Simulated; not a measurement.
# Re2Ga2Si2, HSE06: a self-consistent calculation at fixed positions

Program: an electronic-structure code (development build), plane waves with its own PAW datasets. The cell matches entry 4345680 of the Crystallography Open Database, at 1.000 times its volume per atom.

## Input

Lengths are in Å, energies in eV and positions fractional. Keys for the starting density, mixing and convergence are left out.

```yaml
crystal:
  lattice:
    - [3.194366, 0.0, 0.0]
    - [0.0, 3.194366, 0.0]
    - [0.0, 0.0, 8.054418]
  atoms:
    - { symbol: Re, position: [0.75, 0.75, 0.73063], spin: 2.0 }
    - { symbol: Re, position: [0.25, 0.25, 0.26937], spin: 2.0 }
    - { symbol: Ga, position: [0.25, 0.25, 0.9146] }
    - { symbol: Ga, position: [0.75, 0.75, 0.0854] }
    - { symbol: Si, position: [0.75, 0.75, 0.4152] }
    - { symbol: Si, position: [0.25, 0.25, 0.5848] }
kpoints:
  mp_grid: { grid: [3, 3, 1], shift: [0, 0, 0] }
magnetization:
  spin_polarized: true
scf:
  occupations: { method: fermi_dirac }
hamiltonian:
  pseudopotentials: { kind: paw }
  xc: hse06
basis:
  ecutwfc: 420
```

## Result

The hybrid ran on the mesh above. Its free energy and density were then corrected to a 6×6×3 mesh, by adding the change that a PBE run showed between the two meshes.

- Free energy: -30580.3138 eV per cell, -5096.7190 eV per atom (its zero depends on the PAW datasets)
- Valence electrons: 64
- k-points at the start of the run: 3
- Spin: collinear, with every site's spin moment under 0.01 μB

Electrons near each atom are the smooth valence density's integral over a sphere (radii in Å: Re 1.40, Ga 1.40, Si 1.40). The spheres may overlap, only waves up to 11 Å⁻¹ are summed, and the values aren't ionic charges.

| Atom | Electrons |
|---|---|
| Re 1 | 13.93 |
| Re 2 | 13.93 |
| Ga 3 | 12.42 |
| Ga 4 | 12.42 |
| Si 5 | 3.95 |
| Si 6 | 3.95 |

Long-wave Fourier components of the smooth valence density, as its integral over the cell times exp(-iG·r), in electrons:

| h k l | d, Å | Re | Im |
|---|---|---|---|
| 0 0 1 | 8.054 | 11.9 | 0.00 |
| 0 0 2 | 4.027 | -8.72 | 0.00 |
| 0 1 1 | 2.969 | -5.95 | 0.00 |
| 0 1 -1 | 2.969 | 5.95 | 0.00 |
| 1 0 1 | 2.969 | -5.95 | 0.00 |
| 1 0 -1 | 2.969 | 5.95 | 0.00 |
| 0 0 3 | 2.685 | 4.64 | 0.00 |
| 0 1 2 | 2.503 | 16.6 | 0.00 |
| 0 1 -2 | 2.503 | -16.6 | 0.00 |
| 1 0 2 | 2.503 | 16.6 | 0.00 |
| 1 0 -2 | 2.503 | -16.6 | 0.00 |
| 1 1 0 | 2.259 | -27.0 | 0.00 |
| 1 -1 0 | 2.259 | 27.0 | 0.00 |
| 1 1 1 | 2.175 | -11.1 | 0.00 |

This state isn't known to be the ground state.
